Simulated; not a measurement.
# SeY, PBE: a self-consistent calculation at fixed positions

Program: an electronic-structure code (development build), plane waves with its own PAW datasets. The cell is a known structure type with other elements put in, at an estimated volume. It was generated, and needn't be a real material.

## Input

Lengths are in Å, energies in eV and positions fractional. Keys for the starting density, mixing and convergence are left out.

```yaml
crystal:
  lattice:
    - [0.0, 2.913102, 2.913102]
    - [2.913102, 0.0, 2.913102]
    - [2.913102, 2.913102, 0.0]
  atoms:
    - { symbol: Se, position: [0.5, 0.5, 0.5] }
    - { symbol: "Y", position: [0.0, 0.0, 0.0] }
kpoints:
  mp_grid: { grid: [5, 5, 5], shift: [0.0, 0.0, 0.0] }
magnetization:
  spin_polarized: false
scf:
  occupations: { method: fermi_dirac }
  lower_state_search: "off"
hamiltonian:
  pseudopotentials: { kind: paw }
  xc: pbe
basis:
  ecutwfc: 420
```

## Result

- Free energy: -9321.3329 eV per cell, -4660.6665 eV per atom (its zero depends on the PAW datasets)
- Energy extrapolated to zero smearing: -9321.3138 eV per cell
- Valence electrons: 27
- k-points at the start of the run: 10
- Spin: not polarised

Electrons near each atom are the smooth valence density's integral over a sphere (radii in Å: Se 1.40, Y 1.40). The spheres may overlap, only waves up to 11 Å⁻¹ are summed, and the values aren't ionic charges.

| Atom | Electrons |
|---|---|
| Se 1 | 15.21 |
| Y 2 | 8.90 |

Long-wave Fourier components of the smooth valence density, as its integral over the cell times exp(-iG·r), in electrons:

| h k l | d, Å | Re | Im |
|---|---|---|---|
| 0 0 1 | 3.364 | -5.79 | 0.00 |
| 0 1 0 | 3.364 | -5.79 | 0.00 |
| 1 0 0 | 3.364 | -5.79 | 0.00 |
| 1 1 1 | 3.364 | -5.79 | 0.00 |
| 0 1 1 | 2.913 | 15.7 | 0.00 |
| 1 0 1 | 2.913 | 15.7 | 0.00 |
| 1 1 0 | 2.913 | 15.7 | 0.00 |
| 1 2 1 | 2.060 | 11.0 | 0.00 |
| 2 1 1 | 2.060 | 11.0 | 0.00 |
| 0 1 -1 | 2.060 | 11.0 | 0.00 |
| 1 0 -1 | 2.060 | 11.0 | 0.00 |
| 1 1 2 | 2.060 | 11.0 | 0.00 |
| 1 -1 0 | 2.060 | 11.0 | 0.00 |
| 0 1 2 | 1.757 | -4.62 | 0.00 |

This state isn't known to be the ground state.
